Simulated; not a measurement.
# Ni2Ta2, LDA: a self-consistent calculation at fixed positions

Program: an electronic-structure code (development build), plane waves with its own PAW datasets. The cell is a known structure type with other elements put in, at an estimated volume, with no exact symmetry. It was generated, and needn't be a real material.

## Input

Lengths are in Å, energies in eV and positions fractional. Keys for the starting density, mixing and convergence are left out.

```yaml
crystal:
  lattice:
    - [6.02495, -0.025224, 0.009838]
    - [-0.012612, 3.018152, 0.004597]
    - [0.005491, 0.005132, 3.345797]
  atoms:
    - { symbol: Ni, position: [0.2421915, 0.496303, 0.563008], spin: 1.41, spin_axis: [0.0, 0.0, 1.0] }
    - { symbol: Ta, position: [0.0134485, 0.006326, 0.018791] }
    - { symbol: Ni, position: [0.7421915, 0.496303, 0.563008], spin: 1.41, spin_axis: [0.54613, 0.0, 0.8377] }
    - { symbol: Ta, position: [0.5134485, 0.006326, 0.018791] }
kpoints:
  mp_grid: { grid: [3, 6, 5], shift: [0.0, 0.0, 0.5] }
magnetization:
  noncollinear: true
  spin_orbit: false
scf:
  occupations: { method: fermi_dirac, width: 0.0566 }
hamiltonian:
  pseudopotentials: { kind: paw }
  xc: lda
basis:
  ecutwfc: 420
```

## Result

The moments were held by a constraint that the input above leaves out: spin_locking {"lock_directions": true}.

- Free energy: -30911.9015 eV per cell, -7727.9754 eV per atom (its zero depends on the PAW datasets)
- Energy extrapolated to zero smearing: -30911.8676 eV per cell
- Valence electrons: 62
- k-points at the start of the run: 46
- Spin: spinor wavefunctions, with every site's spin moment under 0.01 μB

Electrons near each atom are the smooth valence density's integral over a sphere (radii in Å: Ni 1.38, Ta 1.40). The spheres may overlap, only waves up to 11 Å⁻¹ are summed, and the values aren't ionic charges.

| Atom | Electrons |
|---|---|
| Ni 1 | 17.90 |
| Ta 2 | 11.21 |
| Ni 3 | 17.90 |
| Ta 4 | 11.21 |

Long-wave Fourier components of the smooth valence density, as its integral over the cell times exp(-iG·r), in electrons:

| h k l | d, Å | Re | Im |
|---|---|---|---|
| 0 0 1 | 3.346 | -11.7 | 9.36 |
| 0 1 0 | 3.018 | -14.2 | -1.17 |
| 2 0 0 | 3.012 | -14.3 | -4.95 |
| 0 1 1 | 2.244 | 29.7 | -9.66 |
| 2 0 1 | 2.242 | 30.0 | -9.10 |
| 0 1 -1 | 2.238 | 29.3 | 9.94 |
| 2 0 -1 | 2.235 | 28.5 | 10.4 |
| 2 -1 0 | 2.141 | 29.7 | 0.66 |
| 2 1 0 | 2.123 | 29.2 | 1.08 |
| 2 -1 1 | 1.804 | -12.7 | 4.64 |
| 2 -1 -1 | 1.803 | -11.4 | -8.64 |
| 2 1 1 | 1.796 | -13.0 | 3.37 |
| 2 1 -1 | 1.789 | -11.0 | -9.75 |
| 0 0 2 | 1.673 | 16.8 | -13.6 |
